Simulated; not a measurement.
# Sc6Sb2Fe, HSE06: a self-consistent calculation at fixed positions

Program: an electronic-structure code (development build), plane waves with its own PAW datasets. The cell is strained, with displaced atoms. It was generated, and needn't be a real material.

## Input

Lengths are in Å, energies in eV and positions fractional. Keys for the starting density, mixing and convergence are left out.

```yaml
crystal:
  lattice:
    - [3.750186, 6.57124, -0.003015]
    - [-3.918968, 6.668687, 0.180881]
    - [-0.095426, 0.053288, 3.898736]
  atoms:
    - { symbol: Sc, position: [0.234139, 0.763737, 0.995103] }
    - { symbol: Sc, position: [0.736053, 0.002084, 0.026464] }
    - { symbol: Sc, position: [0.008156, 0.258984, 0.960617] }
    - { symbol: Sb, position: [0.346904, 0.36083, 0.988635] }
    - { symbol: Sb, position: [0.698469, 0.668651, 0.911037] }
    - { symbol: Sc, position: [0.603626, 0.400688, 0.457625] }
    - { symbol: Sc, position: [0.386515, 0.984406, 0.522377] }
    - { symbol: Sc, position: [0.980544, 0.585266, 0.464102] }
    - { symbol: Fe, position: [0.976082, 0.036869, 0.423943] }
kpoints:
  mp_grid: { grid: [2, 2, 3], shift: [0, 0, 0] }
magnetization:
  spin_polarized: false
scf:
  occupations: { method: fermi_dirac }
hamiltonian:
  pseudopotentials: { kind: paw }
  xc: hse06
basis:
  ecutwfc: 420
```

## Result

The hybrid ran on the mesh above. Its free energy and density were then corrected to a 3×3×5 mesh, by adding the change that a PBE run showed between the two meshes.

- Free energy: -30274.5650 eV per cell, -3363.8406 eV per atom (its zero depends on the PAW datasets)
- Valence electrons: 112
- k-points at the start of the run: 8
- Spin: not polarised

Electrons near each atom are the smooth valence density's integral over a sphere (radii in Å: Sc 1.40, Sb 1.40, Fe 1.40). The spheres may overlap, only waves up to 11 Å⁻¹ are summed, and the values aren't ionic charges.

| Atom | Electrons |
|---|---|
| Sc 1 | 9.45 |
| Sc 2 | 9.54 |
| Sc 3 | 9.56 |
| Sb 4 | 13.38 |
| Sb 5 | 13.48 |
| Sc 6 | 9.43 |
| Sc 7 | 9.41 |
| Sc 8 | 9.55 |
| Fe 9 | 15.67 |

Long-wave Fourier components of the smooth valence density, as its integral over the cell times exp(-iG·r), in electrons:

| h k l | d, Å | Re | Im |
|---|---|---|---|
| 0 1 0 | 6.701 | 2.97 | -1.96 |
| 1 1 0 | 6.617 | 4.62 | -1.43 |
| 1 0 0 | 6.561 | 7.37 | 4.16 |
| 0 0 1 | 3.894 | 8.33 | -1.46 |
| 1 2 0 | 3.864 | 18.7 | -10.9 |
| 1 -1 0 | 3.830 | 15.0 | 1.31 |
| 2 1 0 | 3.783 | 12.1 | -8.77 |
| 0 1 1 | 3.451 | -13.9 | -3.96 |
| 1 1 1 | 3.395 | -2.33 | -3.59 |
| 1 0 -1 | 3.391 | -8.30 | 4.17 |
| 0 2 0 | 3.351 | 9.51 | -0.64 |
| 1 1 -1 | 3.318 | -15.8 | 17.0 |
| 2 2 0 | 3.308 | 7.01 | 4.82 |
| 1 0 1 | 3.308 | -8.52 | -9.25 |

This state isn't known to be the ground state.
